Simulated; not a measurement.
# Se2Ti2, PBE with spin-orbit coupling: a self-consistent calculation at fixed positions

Program: an electronic-structure code (development build), plane waves with its own PAW datasets. The cell is a known structure type with other elements put in, then strained and with its atoms displaced. It was generated, and needn't be a real material.

## Input

Lengths are in Å, energies in eV and positions fractional. Keys for the starting density, mixing and convergence are left out.

```yaml
crystal:
  lattice:
    - [3.671971, -0.027082, -0.005232]
    - [-1.859439, 3.16176, -0.001391]
    - [-0.008572, -0.007581, 6.042738]
  atoms:
    - { symbol: Se, position: [0.003243, 0.005324, 0.002923] }
    - { symbol: Se, position: [0.0056, 0.009651, 0.492131] }
    - { symbol: Ti, position: [0.356923, 0.678783, 0.25] }
    - { symbol: Ti, position: [0.647545, 0.316504, 0.745978] }
kpoints:
  mp_grid: { grid: [6, 6, 3], shift: [0.5, 0.0, 0.0] }
magnetization:
  noncollinear: true
  spin_orbit: true
scf:
  occupations: { method: cold, width: 0.0204 }
hamiltonian:
  pseudopotentials: { kind: paw_fr }
  xc: pbe
basis:
  ecutwfc: 420
```

## Result

- Free energy: -15940.8255 eV per cell, -3985.2064 eV per atom (its zero depends on the PAW datasets)
- Energy extrapolated to zero smearing: -15940.8253 eV per cell
- Valence electrons: 56
- k-points at the start of the run: 54
- Spin: spinor wavefunctions, with every site's spin moment under 0.01 μB

Electrons near each atom are the smooth valence density's integral over a sphere (radii in Å: Se 1.40, Ti 1.40). The spheres may overlap, only waves up to 11 Å⁻¹ are summed, and the values aren't ionic charges.

| Atom | Electrons |
|---|---|
| Se 1 | 15.39 |
| Se 2 | 15.41 |
| Ti 3 | 11.04 |
| Ti 4 | 10.95 |

Long-wave Fourier components of the smooth valence density, as its integral over the cell times exp(-iG·r), in electrons:

| h k l | d, Å | Re | Im |
|---|---|---|---|
| 0 0 1 | 6.043 | -0.25 | -0.98 |
| 1 -1 0 | 3.192 | 15.6 | 0.67 |
| 1 0 0 | 3.151 | 13.2 | -0.51 |
| 0 1 0 | 3.148 | 16.1 | -1.15 |
| 0 0 2 | 3.021 | 7.06 | 0.31 |
| 1 -1 -1 | 2.824 | -12.2 | 1.09 |
| 1 -1 1 | 2.821 | 12.4 | -1.05 |
| 1 0 -1 | 2.799 | 11.0 | 0.56 |
| 0 1 -1 | 2.795 | -12.3 | 0.94 |
| 1 0 1 | 2.790 | -10.7 | -0.53 |
| 0 1 1 | 2.789 | 12.5 | -0.06 |
| 1 -1 -2 | 2.196 | 22.3 | -0.49 |
| 1 -1 2 | 2.193 | 21.7 | 0.84 |
| 1 0 -2 | 2.185 | 23.3 | -1.25 |

A later search on this cell and these settings reached a state 1.1 meV per atom lower, so the state above isn't the ground state.
